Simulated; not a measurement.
# Ca2Ir2O5, r2SCAN: a self-consistent calculation at fixed positions

Program: an electronic-structure code (development build), plane waves with its own PAW datasets. The cell is a crystal's, with a point defect. It was generated, and needn't be a real material.

## Input

Lengths are in Å, energies in eV and positions fractional. Keys for the starting density, mixing and convergence are left out.

```yaml
crystal:
  lattice:
    - [3.201177, -0.015848, 0.01197]
    - [1.625557, -4.984822, 0.008975]
    - [-0.027857, 0.004417, -7.379676]
  atoms:
    - { symbol: Ca, position: [0.231307, 0.544754, 0.779077] }
    - { symbol: Ca, position: [0.778224, 0.491796, 0.242899] }
    - { symbol: Ir, position: [0.054846, 0.01941, 0.017851] }
    - { symbol: Ir, position: [0.998921, 0.01963, 0.498779] }
    - { symbol: O, position: [0.965487, 0.148017, 0.766391] }
    - { symbol: O, position: [0.68041, 0.733381, 0.924809] }
    - { symbol: O, position: [0.386054, 0.231531, 0.440639] }
    - { symbol: O, position: [0.360434, 0.300336, 0.042898] }
    - { symbol: O, position: [0.681743, 0.729489, 0.545898] }
kpoints:
  mp_grid: { grid: [6, 4, 3], shift: [0.5, 0.0, 0.0] }
magnetization:
  spin_polarized: false
scf:
  occupations: { method: fermi_dirac }
  lower_state_search: "off"
hamiltonian:
  pseudopotentials: { kind: paw }
  xc: r2scan
total_charge: -2
basis:
  ecutwfc: 500
```

## Result

- Free energy: -30360.1544 eV per cell, -3373.3505 eV per atom (its zero depends on the PAW datasets)
- Energy extrapolated to zero smearing: -30360.1326 eV per cell
- Valence electrons: 86
- k-points at the start of the run: 36
- Spin: not polarised

Electrons near each atom are the smooth valence density's integral over a sphere (radii in Å: Ca 1.40, Ir 1.40, O 0.95). The spheres may overlap, only waves up to 11 Å⁻¹ are summed, and the values aren't ionic charges.

| Atom | Electrons |
|---|---|
| Ca 1 | 8.91 |
| Ca 2 | 8.66 |
| Ir 3 | 16.19 |
| Ir 4 | 16.39 |
| O 5 | 5.79 |
| O 6 | 5.76 |
| O 7 | 5.83 |
| O 8 | 5.77 |
| O 9 | 5.72 |

Long-wave Fourier components of the smooth valence density, as its integral over the cell times exp(-iG·r), in electrons:

| h k l | d, Å | Re | Im |
|---|---|---|---|
| 0 0 1 | 7.380 | 2.21 | 4.35 |
| 0 1 0 | 4.977 | 13.2 | -5.69 |
| 0 1 -1 | 4.128 | 2.04 | -1.90 |
| 0 1 1 | 4.124 | -8.55 | 1.18 |
| 0 0 2 | 3.690 | 20.4 | 2.51 |
| 1 1 0 | 3.056 | 9.28 | -6.58 |
| 1 0 0 | 3.038 | 15.6 | -0.67 |
| 0 1 -2 | 2.966 | 25.6 | 1.42 |
| 0 1 2 | 2.962 | 24.8 | -2.45 |
| 1 1 -1 | 2.831 | 4.92 | -4.26 |
| 1 0 -1 | 2.816 | -3.84 | -7.94 |
| 1 1 1 | 2.816 | -4.01 | 1.02 |
| 1 0 1 | 2.803 | 4.65 | -1.44 |
| 0 2 0 | 2.488 | 8.64 | -10.0 |

This state isn't known to be the ground state.
